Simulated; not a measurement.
# Zr10Cl, r2SCAN: a self-consistent calculation at fixed positions

Program: an electronic-structure code (development build), plane waves with its own PAW datasets. The system is an isolated atom, molecule or cluster in a periodic box.

## Input

Lengths are in Å, energies in eV and positions fractional. Keys for the starting density, mixing and convergence are left out.

```yaml
crystal:
  lattice:
    - [15.870812, 0.0, 0.0]
    - [0.0, 15.870812, 0.0]
    - [0.0, 0.0, 15.870812]
  atoms:
    - { symbol: Zr, position: [0.468114415, 0.321740748, 0.5] }
    - { symbol: Zr, position: [0.378834777, 0.589129626, 0.589273255] }
    - { symbol: Zr, position: [0.378834777, 0.410870374, 0.589273255] }
    - { symbol: Zr, position: [0.468114415, 0.5, 0.678546509] }
    - { symbol: Zr, position: [0.378834777, 0.410870374, 0.410726745] }
    - { symbol: Zr, position: [0.378834777, 0.589129626, 0.410726745] }
    - { symbol: Cl, position: [0.5, 0.5, 0.5] }
    - { symbol: Zr, position: [0.468114415, 0.5, 0.321453491] }
    - { symbol: Zr, position: [0.468114415, 0.678259252, 0.5] }
    - { symbol: Zr, position: [0.644547986, 0.567738516, 0.567847674] }
    - { symbol: Zr, position: [0.644547986, 0.432261484, 0.432152326] }
kpoints:
  mp_grid: { grid: [1, 1, 1], shift: [0.0, 0.0, 0.0] }
magnetization:
  spin_polarized: true
scf:
  occupations: { method: fermi_dirac }
hamiltonian:
  pseudopotentials: { kind: paw }
  xc: r2scan
basis:
  ecutwfc: 500
```

## Result

- Free energy: -43003.1478 eV per cell, -3909.3771 eV per atom (its zero depends on the PAW datasets)
- Energy extrapolated to zero smearing: -43003.0106 eV per cell
- Valence electrons: 127
- k-points at the start of the run: 1 (the crystal's symmetry wasn't imposed)
- Spin: collinear
- Total spin moment of the cell: about -3.1 μB

Electrons near each atom are the smooth valence density's integral over a sphere (radii in Å: Zr 1.40, Cl 1.28). The spheres may overlap, only waves up to 11 Å⁻¹ are summed, and the values aren't ionic charges. The spin moments are the program's own, from other spheres that don't overlap.

| Atom | Electrons | Spin moment, μB |
|---|---|---|
| Zr 1 | 10.38 | -0.66 |
| Zr 2 | 10.59 | -0.32 |
| Zr 3 | 10.60 | -0.21 |
| Zr 4 | 10.38 | -0.66 |
| Zr 5 | 10.59 | -0.32 |
| Zr 6 | 10.60 | -0.06 |
| Cl 7 | 6.39 | -0.02 |
| Zr 8 | 10.37 | -0.57 |
| Zr 9 | 10.37 | -0.56 |
| Zr 10 | 9.87 | 0.89 |
| Zr 11 | 9.87 | 0.89 |

Long-wave Fourier components of the smooth valence density, as its integral over the cell times exp(-iG·r), in electrons:

| h k l | d, Å | Re | Im |
|---|---|---|---|
| 0 0 1 | 15.871 | -101 | 0.00 |
| 0 1 0 | 15.871 | -101 | 0.00 |
| 1 0 0 | 15.871 | -101 | -23.0 |
| 0 1 1 | 11.222 | 73.8 | 0.00 |
| 0 1 -1 | 11.222 | 81.3 | 0.01 |
| 1 0 1 | 11.222 | 78.9 | 16.7 |
| 1 0 -1 | 11.222 | 78.9 | 16.7 |
| 1 1 0 | 11.222 | 78.9 | 16.7 |
| 1 -1 0 | 11.222 | 78.9 | 16.7 |
| 1 1 1 | 9.163 | -57.1 | -14.2 |
| 1 1 -1 | 9.163 | -61.7 | -8.51 |
| 1 -1 1 | 9.163 | -61.7 | -8.50 |
| 1 -1 -1 | 9.163 | -57.1 | -14.2 |
| 0 0 2 | 7.935 | 46.9 | 0.00 |

This state isn't known to be the ground state.
